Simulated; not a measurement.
# YbNi2Ge2, a composed functional: a self-consistent calculation at fixed positions

Program: an electronic-structure code (development build), plane waves with its own PAW datasets. The cell is a known structure type with other elements put in, at an estimated volume. It was generated, and needn't be a real material.

## Input

Lengths are in Å, energies in eV and positions fractional. Keys for the starting density, mixing and convergence are left out.

```yaml
crystal:
  lattice:
    - [0.0, 4.103461, 0.0]
    - [4.103461, 0.0, 0.0]
    - [2.05173, 2.05173, -4.794218]
  atoms:
    - { symbol: Yb, position: [0.0, 0.0, 0.0] }
    - { symbol: Ni, position: [0.75, 0.25, 0.5] }
    - { symbol: Ni, position: [0.25, 0.75, 0.5] }
    - { symbol: Ge, position: [0.375, 0.375, 0.25] }
    - { symbol: Ge, position: [0.625, 0.625, 0.75] }
kpoints:
  mp_grid: { grid: [5, 5, 4], shift: [0.0, 0.0, 0.0] }
magnetization:
  spin_polarized: false
scf:
  occupations: { method: fermi_dirac }
  lower_state_search: "off"
hamiltonian:
  pseudopotentials: { kind: paw }
  xc:
    exchange: { pbe: { weight: 1.0, kappa: 1.095, mu: 0.1045 } }
    correlation: lda
basis:
  ecutwfc: 420
```

## Result

- Free energy: -33915.1971 eV per cell, -6783.0394 eV per atom (its zero depends on the PAW datasets)
- Energy extrapolated to zero smearing: -33915.1054 eV per cell
- Valence electrons: 88
- k-points at the start of the run: 33
- Spin: not polarised

Electrons near each atom are the smooth valence density's integral over a sphere (radii in Å: Yb 1.40, Ni 1.38, Ge 1.40). The spheres may overlap, only waves up to 11 Å⁻¹ are summed, and the values aren't ionic charges.

| Atom | Electrons |
|---|---|
| Yb 1 | 22.17 |
| Ni 2 | 17.73 |
| Ni 3 | 17.73 |
| Ge 4 | 13.27 |
| Ge 5 | 13.27 |

Long-wave Fourier components of the smooth valence density, as its integral over the cell times exp(-iG·r), in electrons:

| h k l | d, Å | Re | Im |
|---|---|---|---|
| 0 0 1 | 4.794 | -11.9 | 0.00 |
| 0 1 0 | 3.772 | 3.09 | 0.00 |
| 1 0 0 | 3.772 | 3.09 | 0.00 |
| 0 1 1 | 3.772 | 3.09 | 0.00 |
| 1 0 1 | 3.772 | 3.09 | 0.00 |
| 1 -1 0 | 2.902 | 8.24 | 0.00 |
| 1 1 1 | 2.902 | 8.24 | 0.00 |
| 0 1 2 | 2.522 | 26.9 | 0.00 |
| 0 1 -1 | 2.522 | 26.9 | 0.00 |
| 1 0 2 | 2.522 | 26.9 | 0.00 |
| 1 0 -1 | 2.522 | 26.9 | 0.00 |
| 1 1 0 | 2.482 | 39.0 | 0.00 |
| 1 -1 1 | 2.482 | 39.0 | 0.00 |
| 1 -1 -1 | 2.482 | 39.0 | 0.00 |

This state isn't known to be the ground state.
